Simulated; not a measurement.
# Br6Cr2Cs2, RPBE with spin-orbit coupling: a self-consistent calculation at fixed positions

Program: an electronic-structure code (development build), plane waves with its own PAW datasets. The cell is strained, with displaced atoms. It was generated, and needn't be a real material.

## Input

Lengths are in Å, energies in eV and positions fractional. Keys for the starting density, mixing and convergence are left out.

```yaml
crystal:
  lattice:
    - [3.673348, 6.360703, -0.000536]
    - [-3.673222, 6.360631, -0.001902]
    - [0.001171, -0.001207, 6.30782]
  atoms:
    - { symbol: Br, position: [0.180565, 0.644631, 0.242428] }
    - { symbol: Br, position: [0.314308, 0.829452, 0.774373] }
    - { symbol: Br, position: [0.146202, 0.176921, 0.28583] }
    - { symbol: Br, position: [0.806993, 0.319917, 0.782082] }
    - { symbol: Br, position: [0.711934, 0.149452, 0.297507] }
    - { symbol: Br, position: [0.847205, 0.847117, 0.756108] }
    - { symbol: Cr, position: [0.994852, 0.99683, 0.992188] }
    - { symbol: Cr, position: [0.987368, 0.967484, 0.477225] }
    - { symbol: Cs, position: [0.329725, 0.341623, 0.748248] }
    - { symbol: Cs, position: [0.643351, 0.70392, 0.240253] }
kpoints:
  mp_grid: { grid: [3, 3, 3], shift: [0.0, 0.0, 0.0] }
magnetization:
  noncollinear: true
  spin_orbit: true
scf:
  occupations: { method: methfessel_paxton, width: 0.1201 }
hamiltonian:
  pseudopotentials: { kind: paw_fr }
  xc: rpbe
basis:
  ecutwfc: 420
```

## Result

- Free energy: -34879.3393 eV per cell, -3487.9339 eV per atom (its zero depends on the PAW datasets)
- Energy extrapolated to zero smearing: -34879.3357 eV per cell
- Valence electrons: 88
- k-points at the start of the run: 14
- Spin: spinor wavefunctions, with every site's spin moment under 0.01 μB

Electrons near each atom are the smooth valence density's integral over a sphere (radii in Å: Br 1.40, Cr 1.40, Cs 1.40). The spheres may overlap, only waves up to 11 Å⁻¹ are summed, and the values aren't ionic charges.

| Atom | Electrons |
|---|---|
| Br 1 | 6.14 |
| Br 2 | 6.17 |
| Br 3 | 6.12 |
| Br 4 | 6.15 |
| Br 5 | 6.38 |
| Br 6 | 6.24 |
| Cr 7 | 13.27 |
| Cr 8 | 13.55 |
| Cs 9 | 6.72 |
| Cs 10 | 6.71 |

Long-wave Fourier components of the smooth valence density, as its integral over the cell times exp(-iG·r), in electrons:

| h k l | d, Å | Re | Im |
|---|---|---|---|
| 1 0 0 | 6.362 | 25.4 | 1.33 |
| 0 1 0 | 6.362 | 25.3 | 2.87 |
| 1 1 0 | 6.361 | 27.0 | 5.67 |
| 0 0 1 | 6.308 | 0.02 | -0.95 |
| 0 1 -1 | 4.480 | -3.11 | 1.75 |
| 1 1 -1 | 4.480 | 3.56 | -4.98 |
| 1 0 1 | 4.480 | 1.23 | -2.15 |
| 1 0 -1 | 4.479 | -1.45 | 1.08 |
| 0 1 1 | 4.478 | 0.85 | -0.80 |
| 1 1 1 | 4.478 | -1.27 | -2.84 |
| 1 -1 0 | 3.673 | 21.4 | 3.15 |
| 2 1 0 | 3.673 | 21.1 | 7.32 |
| 1 2 0 | 3.672 | 20.3 | 3.45 |
| 2 0 0 | 3.181 | 5.29 | 2.26 |

A later search on this cell and these settings reached a state 293 meV per atom lower, so the state above isn't the ground state.
